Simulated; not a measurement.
# Ca4Au4Bi4, a composed functional: a self-consistent calculation at fixed positions

Program: an electronic-structure code (development build), plane waves with its own PAW datasets. The cell is a slab in vacuum. It was generated, and needn't be a real material.

## Input

Lengths are in Å, energies in eV and positions fractional. Keys for the starting density, mixing and convergence are left out.

```yaml
crystal:
  lattice:
    - [4.886382, 0.0, 0.0]
    - [-0.037858, 4.867885, 0.0]
    - [0.0, 0.0, 23.356261]
  atoms:
    - { symbol: Ca, position: [0.072621, 0.114706, 0.033285] }
    - { symbol: Ca, position: [0.630917, 0.597192, 0.193662] }
    - { symbol: Ca, position: [0.147562, 0.165136, 0.329874] }
    - { symbol: Ca, position: [0.593834, 0.673047, 0.478152] }
    - { symbol: Au, position: [0.106166, 0.618445, 0.107124] }
    - { symbol: Au, position: [0.637554, 0.116811, 0.247502] }
    - { symbol: Au, position: [0.087776, 0.590243, 0.404583] }
    - { symbol: Au, position: [0.652864, 0.094147, 0.577634] }
    - { symbol: Bi, position: [0.540638, 0.616436, 0.03597] }
    - { symbol: Bi, position: [0.125403, 0.08301, 0.184288] }
    - { symbol: Bi, position: [0.688313, 0.622692, 0.328543] }
    - { symbol: Bi, position: [0.108841, 0.123932, 0.482257] }
kpoints:
  mp_grid: { grid: [4, 4, 1], shift: [0.0, 0.5, 0.0] }
magnetization:
  spin_polarized: false
scf:
  occupations: { method: fermi_dirac, width: 0.0513 }
  lower_state_search: "off"
hamiltonian:
  pseudopotentials: { kind: paw }
  xc:
    exchange: { pbe: { weight: 1.0, kappa: 0.588, mu: 0.2169 } }
    correlation: { pbe: { weight: 1.0, beta: 0.0444 } }
basis:
  ecutwfc: 420
```

## Result

- Free energy: -109483.0735 eV per cell, -9123.5895 eV per atom (its zero depends on the PAW datasets)
- Energy extrapolated to zero smearing: -109483.0479 eV per cell
- Valence electrons: 176
- k-points at the start of the run: 8
- Spin: not polarised

Electrons near each atom are the smooth valence density's integral over a sphere (radii in Å: Ca 1.40, Au 1.40, Bi 1.40). The spheres may overlap, only waves up to 11 Å⁻¹ are summed, and the values aren't ionic charges.

| Atom | Electrons |
|---|---|
| Ca 1 | 8.38 |
| Ca 2 | 8.57 |
| Ca 3 | 8.49 |
| Ca 4 | 8.40 |
| Au 5 | 17.91 |
| Au 6 | 17.97 |
| Au 7 | 17.95 |
| Au 8 | 17.65 |
| Bi 9 | 12.91 |
| Bi 10 | 12.92 |
| Bi 11 | 12.97 |
| Bi 12 | 12.83 |

Long-wave Fourier components of the smooth valence density, as the integral over the cell of the density times exp(-iG·r), in electrons:

| h k l | d, Å | Re | Im |
|---|---|---|---|
| 0 0 1 | 23.356 | -20.0 | -85.2 |
| 0 0 2 | 11.678 | 17.4 | -17.8 |
| 0 0 3 | 7.785 | -7.71 | -9.13 |
| 0 0 4 | 5.839 | 6.38 | -15.1 |
| 1 0 0 | 4.886 | 7.70 | 5.48 |
| 0 1 0 | 4.868 | 0.96 | 1.27 |
| 1 0 1 | 4.783 | -2.46 | -23.5 |
| 1 0 -1 | 4.783 | 3.87 | -1.69 |
| 0 1 1 | 4.766 | -7.23 | 21.4 |
| 0 1 -1 | 4.766 | -18.7 | 1.49 |
| 0 0 5 | 4.671 | 12.3 | -10.0 |
| 1 0 2 | 4.508 | 12.9 | -6.24 |
| 1 0 -2 | 4.508 | 6.05 | -21.9 |
| 0 1 2 | 4.493 | -14.9 | -5.00 |

This state isn't known to be the ground state.
